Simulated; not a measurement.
# PdSe2F8Na2, a composed functional: a self-consistent calculation at fixed positions

Program: an electronic-structure code (development build), plane waves with its own PAW datasets. The cell is a known structure type with other elements put in, then strained and with its atoms displaced. It was generated, and needn't be a real material.

## Input

Lengths are in Å, energies in eV and positions fractional. Keys for the starting density, mixing and convergence are left out.

```yaml
crystal:
  lattice:
    - [5.261228, -0.003623, 0.001896]
    - [2.094958, 6.017311, -0.008174]
    - [0.516586, 2.041451, 7.292785]
  atoms:
    - { symbol: Pd, position: [0.503334, 0.000484, 0.494635] }
    - { symbol: Se, position: [0.118985, 0.681628, 0.710345] }
    - { symbol: Se, position: [0.889123, 0.342222, 0.282958] }
    - { symbol: F, position: [0.234978, 0.812124, 0.521202] }
    - { symbol: F, position: [0.721183, 0.216266, 0.517356] }
    - { symbol: F, position: [0.106207, 0.860836, 0.871208] }
    - { symbol: F, position: [0.877925, 0.150893, 0.14173] }
    - { symbol: F, position: [0.304746, 0.400295, 0.825046] }
    - { symbol: F, position: [0.709531, 0.623431, 0.193069] }
    - { symbol: F, position: [0.189546, 0.320997, 0.345922] }
    - { symbol: F, position: [0.767742, 0.71185, 0.654279] }
    - { symbol: Na, position: [0.812068, 0.269457, 0.821569] }
    - { symbol: Na, position: [0.174628, 0.740222, 0.201299] }
kpoints:
  mp_grid: { grid: [4, 3, 3], shift: [0.5, 0.0, 0.5] }
magnetization:
  spin_polarized: false
scf:
  occupations: { method: fermi_dirac }
  lower_state_search: "off"
hamiltonian:
  pseudopotentials: { kind: paw }
  xc: { exchange: rpbe, correlation: lyp }
basis:
  ecutwfc: 420
```

## Result

- Free energy: -27387.6335 eV per cell, -2106.7410 eV per atom (its zero depends on the PAW datasets)
- Energy extrapolated to zero smearing: -27387.5200 eV per cell
- Valence electrons: 124
- k-points at the start of the run: 18
- Spin: not polarised

Electrons near each atom are the smooth valence density's integral over a sphere (radii in Å: Pd 1.40, Se 1.40, F 0.96, Na 1.40). The spheres may overlap, only waves up to 11 Å⁻¹ are summed, and the values aren't ionic charges.

| Atom | Electrons |
|---|---|
| Pd 1 | 17.36 |
| Se 2 | 16.84 |
| Se 3 | 16.91 |
| F 4 | 6.89 |
| F 5 | 6.73 |
| F 6 | 6.72 |
| F 7 | 6.74 |
| F 8 | 6.76 |
| F 9 | 6.79 |
| F 10 | 6.87 |
| F 11 | 6.76 |
| Na 12 | 8.18 |
| Na 13 | 8.17 |

Long-wave Fourier components of the smooth valence density, as its integral over the cell times exp(-iG·r), in electrons:

| h k l | d, Å | Re | Im |
|---|---|---|---|
| 0 0 1 | 7.296 | -23.7 | -0.10 |
| 0 1 0 | 5.798 | -1.33 | 1.39 |
| 0 1 1 | 5.281 | -31.9 | 0.56 |
| 1 0 0 | 4.968 | 19.7 | 1.29 |
| 1 1 0 | 4.571 | 10.6 | 0.91 |
| 1 1 1 | 4.252 | -8.79 | 4.46 |
| 1 0 -1 | 4.154 | 4.81 | 2.73 |
| 1 0 1 | 4.061 | 26.7 | -2.12 |
| 0 1 -1 | 4.042 | 5.25 | -3.28 |
| 0 0 2 | 3.648 | -20.3 | -0.45 |
| 1 1 -1 | 3.581 | 44.2 | -5.26 |
| 0 1 2 | 3.546 | 58.7 | -5.00 |
| 1 -1 0 | 3.285 | -39.3 | -1.72 |
| 1 -1 -1 | 3.204 | 9.69 | 0.09 |

This state isn't known to be the ground state.
